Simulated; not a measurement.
# ReAgS4, LDA with spin-orbit coupling: a self-consistent calculation at fixed positions

Program: an electronic-structure code (development build), plane waves with its own PAW datasets. The cell is a crystal's, with a point defect. It was generated, and needn't be a real material.

## Input

Lengths are in Å, energies in eV and positions fractional. Keys for the starting density, mixing and convergence are left out.

```yaml
crystal:
  lattice:
    - [5.23184, 3.002549, 0.135985]
    - [-1.733511, 2.984475, 0.034825]
    - [3.554462, 0.107555, 5.327416]
  atoms:
    - { symbol: Re, position: [0.001869, 0.986334, 0.993781], spin: 2, spin_axis: [0.55493, 0.01679, 0.83173] }
    - { symbol: Ag, position: [0.507303, 0.503741, 0.992885] }
    - { symbol: S, position: [0.041974, 0.620957, 0.248705] }
    - { symbol: S, position: [0.535634, 0.118752, 0.253961] }
    - { symbol: S, position: [0.462924, 0.892182, 0.751927] }
    - { symbol: S, position: [0.950949, 0.377788, 0.755549] }
kpoints:
  mp_grid: { grid: [4, 6, 4], shift: [0.5, 0.0, 0.0] }
magnetization:
  noncollinear: true
  spin_orbit: true
scf:
  occupations: { method: fermi_dirac }
hamiltonian:
  pseudopotentials: { kind: paw_fr }
  xc: lda
basis:
  ecutwfc: 420
```

## Result

- Free energy: -21571.6627 eV per cell, -3595.2771 eV per atom (its zero depends on the PAW datasets)
- Energy extrapolated to zero smearing: -21571.5848 eV per cell
- Valence electrons: 58
- k-points at the start of the run: 96
- Spin: spinor wavefunctions, with every site's spin moment under 0.01 μB

Electrons near each atom are the smooth valence density's integral over a sphere (radii in Å: Re 1.40, Ag 1.40, S 1.32). The spheres may overlap, only waves up to 11 Å⁻¹ are summed, and the values aren't ionic charges.

| Atom | Electrons |
|---|---|
| Re 1 | 13.77 |
| Ag 2 | 18.58 |
| S 3 | 5.36 |
| S 4 | 5.31 |
| S 5 | 5.37 |
| S 6 | 5.47 |

Long-wave Fourier components of the smooth valence density, as its integral over the cell times exp(-iG·r), in electrons:

| h k l | d, Å | Re | Im |
|---|---|---|---|
| 1 0 1 | 5.335 | -4.53 | 0.30 |
| 0 0 1 | 5.272 | 28.4 | 1.18 |
| 1 0 0 | 5.137 | -4.43 | 0.75 |
| 0 1 0 | 3.299 | -4.17 | 0.93 |
| 0 1 -1 | 3.261 | -4.67 | 1.19 |
| 1 0 2 | 3.096 | -4.36 | -0.14 |
| 2 0 1 | 3.014 | 15.7 | -0.53 |
| 1 -1 1 | 3.002 | 15.9 | -0.27 |
| 1 1 0 | 2.987 | 15.0 | -0.23 |
| 1 0 -1 | 2.980 | -3.94 | 0.74 |
| 2 0 2 | 2.667 | 11.3 | 0.41 |
| 1 1 1 | 2.643 | 25.0 | 0.41 |
| 0 0 2 | 2.636 | 10.4 | 1.83 |
| 1 -1 2 | 2.614 | 24.9 | 0.59 |

This state isn't known to be the ground state.
